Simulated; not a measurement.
# Zn2Pr2, PBE: a self-consistent calculation at fixed positions

Program: an electronic-structure code (development build), plane waves with its own PAW datasets. The cell is strained, with displaced atoms. It was generated, and needn't be a real material.

## Input

Lengths are in Å, energies in eV and positions fractional. Keys for the starting density, mixing and convergence are left out.

```yaml
crystal:
  lattice:
    - [7.700619, -0.036467, 0.13735]
    - [-0.018233, 3.822603, 0.004231]
    - [0.068675, 0.004231, 3.654003]
  atoms:
    - { symbol: Zn, position: [0.019139, 0.028684, 0.005661], spin: 0.0 }
    - { symbol: Zn, position: [0.508485, 0.011369, 0.036404], spin: 0.0 }
    - { symbol: Pr, position: [0.248745, 0.506742, 0.52167], spin: 2.0 }
    - { symbol: Pr, position: [0.766342, 0.501466, 0.525322], spin: 2.0 }
kpoints:
  mp_grid: { grid: [3, 5, 5], shift: [0.0, 0.0, 0.5] }
magnetization:
  spin_polarized: true
scf:
  occupations: { method: gaussian, width: 0.1057 }
hamiltonian:
  pseudopotentials: { kind: paw }
  xc: pbe
basis:
  ecutwfc: 420
```

## Result

- Free energy: -20508.0570 eV per cell, -5127.0143 eV per atom (its zero depends on the PAW datasets)
- Energy extrapolated to zero smearing: -20508.0095 eV per cell
- Valence electrons: 50
- k-points at the start of the run: 38
- Spin: collinear
- Total spin moment of the cell: about 5.4 μB

Electrons near each atom are the smooth valence density's integral over a sphere (radii in Å: Zn 1.40, Pr 1.40). The spheres may overlap, only waves up to 11 Å⁻¹ are summed, and the values aren't ionic charges. The spin moments are the program's own, from other spheres that don't overlap.

| Atom | Electrons | Spin moment, μB |
|---|---|---|
| Zn 1 | 11.19 | 0.04 |
| Zn 2 | 11.11 | 0.04 |
| Pr 3 | 10.44 | 2.31 |
| Pr 4 | 10.42 | 2.38 |

Long-wave Fourier components of the smooth valence density, as its integral over the cell times exp(-iG·r), in electrons:

| h k l | d, Å | Re | Im |
|---|---|---|---|
| 1 0 0 | 7.696 | 1.18 | -0.82 |
| 2 0 0 | 3.848 | 3.89 | -1.89 |
| 0 1 0 | 3.822 | 3.96 | -2.02 |
| 0 0 1 | 3.652 | 4.33 | -0.35 |
| 1 -1 0 | 3.437 | -0.97 | 0.41 |
| 1 1 0 | 3.410 | -0.84 | -1.52 |
| 1 0 1 | 3.347 | -0.60 | 1.28 |
| 1 0 -1 | 3.254 | -0.45 | -2.35 |
| 2 -1 0 | 2.725 | 25.5 | -1.42 |
| 2 1 0 | 2.699 | 24.4 | -5.78 |
| 2 0 1 | 2.699 | 24.3 | -7.04 |
| 0 1 1 | 2.644 | 24.2 | -5.57 |
| 0 1 -1 | 2.637 | 24.5 | 1.21 |
| 2 0 -1 | 2.602 | 24.2 | -0.16 |

This state isn't known to be the ground state. An open f shell has many self-consistent states, and a run often ends in a higher one.
